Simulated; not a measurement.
# Li12In8, PBE: a self-consistent calculation at fixed positions

Program: an electronic-structure code (development build), plane waves with its own PAW datasets. The cell is a crystal's, with a point defect. It was generated, and needn't be a real material.

## Input

Lengths are in Å, energies in eV and positions fractional. Keys for the starting density, mixing and convergence are left out.

```yaml
crystal:
  lattice:
    - [7.159882, 1.378688, 4.979432]
    - [-2.401183, 6.925656, -4.967321]
    - [-2.357578, 1.378724, 4.937315]
  atoms:
    - { symbol: Li, position: [0.994568, 0.003597, 0.985766] }
    - { symbol: Li, position: [0.990516, 0.486478, 0.525417] }
    - { symbol: Li, position: [0.51812, 0.005351, 0.471606] }
    - { symbol: Li, position: [0.512035, 0.48901, 0.981368] }
    - { symbol: In, position: [0.207405, 0.307237, 0.314236] }
    - { symbol: Li, position: [0.233137, 0.801249, 0.809345] }
    - { symbol: Li, position: [0.630674, 0.253352, 0.872924] }
    - { symbol: Li, position: [0.689085, 0.808983, 0.23229] }
    - { symbol: Li, position: [0.292053, 0.186532, 0.681878] }
    - { symbol: Li, position: [0.268642, 0.649314, 0.200947] }
    - { symbol: Li, position: [0.789551, 0.172895, 0.207306] }
    - { symbol: Li, position: [0.803695, 0.713874, 0.72579] }
    - { symbol: In, position: [0.423263, 0.172789, 0.211287] }
    - { symbol: In, position: [0.369212, 0.602958, 0.585734] }
    - { symbol: In, position: [0.881655, 0.086322, 0.574974] }
    - { symbol: In, position: [0.904345, 0.599075, 0.118129] }
    - { symbol: In, position: [0.13032, 0.386776, 0.915192] }
    - { symbol: Li, position: [0.049991, 0.842194, 0.426709] }
    - { symbol: In, position: [0.568199, 0.399533, 0.458779] }
    - { symbol: In, position: [0.600026, 0.86368, 0.903989] }
kpoints:
  mp_grid: { grid: [3, 3, 4], shift: [0.5, 0.0, 0.5] }
magnetization:
  spin_polarized: false
scf:
  occupations: { method: fermi_dirac }
  lower_state_search: "off"
hamiltonian:
  pseudopotentials: { kind: paw }
  xc: pbe
basis:
  ecutwfc: 420
```

## Result

- Free energy: -47239.0720 eV per cell, -2361.9536 eV per atom (its zero depends on the PAW datasets)
- Energy extrapolated to zero smearing: -47238.9739 eV per cell
- Valence electrons: 140
- k-points at the start of the run: 18
- Spin: not polarised

Electrons near each atom are the smooth valence density's integral over a sphere (radii in Å: Li 1.40, In 1.40). The spheres may overlap, only waves up to 11 Å⁻¹ are summed, and the values aren't ionic charges.

| Atom | Electrons |
|---|---|
| Li 1 | 2.55 |
| Li 2 | 2.55 |
| Li 3 | 2.60 |
| Li 4 | 2.64 |
| In 5 | 11.68 |
| Li 6 | 2.59 |
| Li 7 | 2.75 |
| Li 8 | 2.81 |
| Li 9 | 2.78 |
| Li 10 | 2.75 |
| Li 11 | 2.64 |
| Li 12 | 2.68 |
| In 13 | 11.90 |
| In 14 | 11.62 |
| In 15 | 11.46 |
| In 16 | 11.43 |
| In 17 | 11.55 |
| Li 18 | 2.64 |
| In 19 | 11.77 |
| In 20 | 11.52 |

Long-wave Fourier components of the smooth valence density, as its integral over the cell times exp(-iG·r), in electrons:

| h k l | d, Å | Re | Im |
|---|---|---|---|
| 0 1 0 | 8.002 | -15.0 | -15.4 |
| 1 0 0 | 7.969 | -8.65 | -5.99 |
| 1 -1 0 | 7.244 | 12.8 | 16.9 |
| 0 0 1 | 5.497 | -4.05 | -7.52 |
| 1 -1 1 | 4.949 | -36.5 | -4.74 |
| 1 0 1 | 4.826 | 2.46 | 4.59 |
| 0 1 -1 | 4.806 | 15.8 | 5.16 |
| 1 1 0 | 4.785 | -15.7 | 15.9 |
| 1 -2 0 | 4.319 | 3.47 | 17.4 |
| 2 -1 0 | 4.304 | 7.42 | 3.87 |
| 0 1 1 | 4.298 | -12.7 | 14.4 |
| 1 0 -1 | 4.274 | 11.8 | 1.91 |
| 0 2 0 | 4.001 | -2.64 | -1.49 |
| 2 0 0 | 3.985 | 8.04 | 3.25 |

This state isn't known to be the ground state.
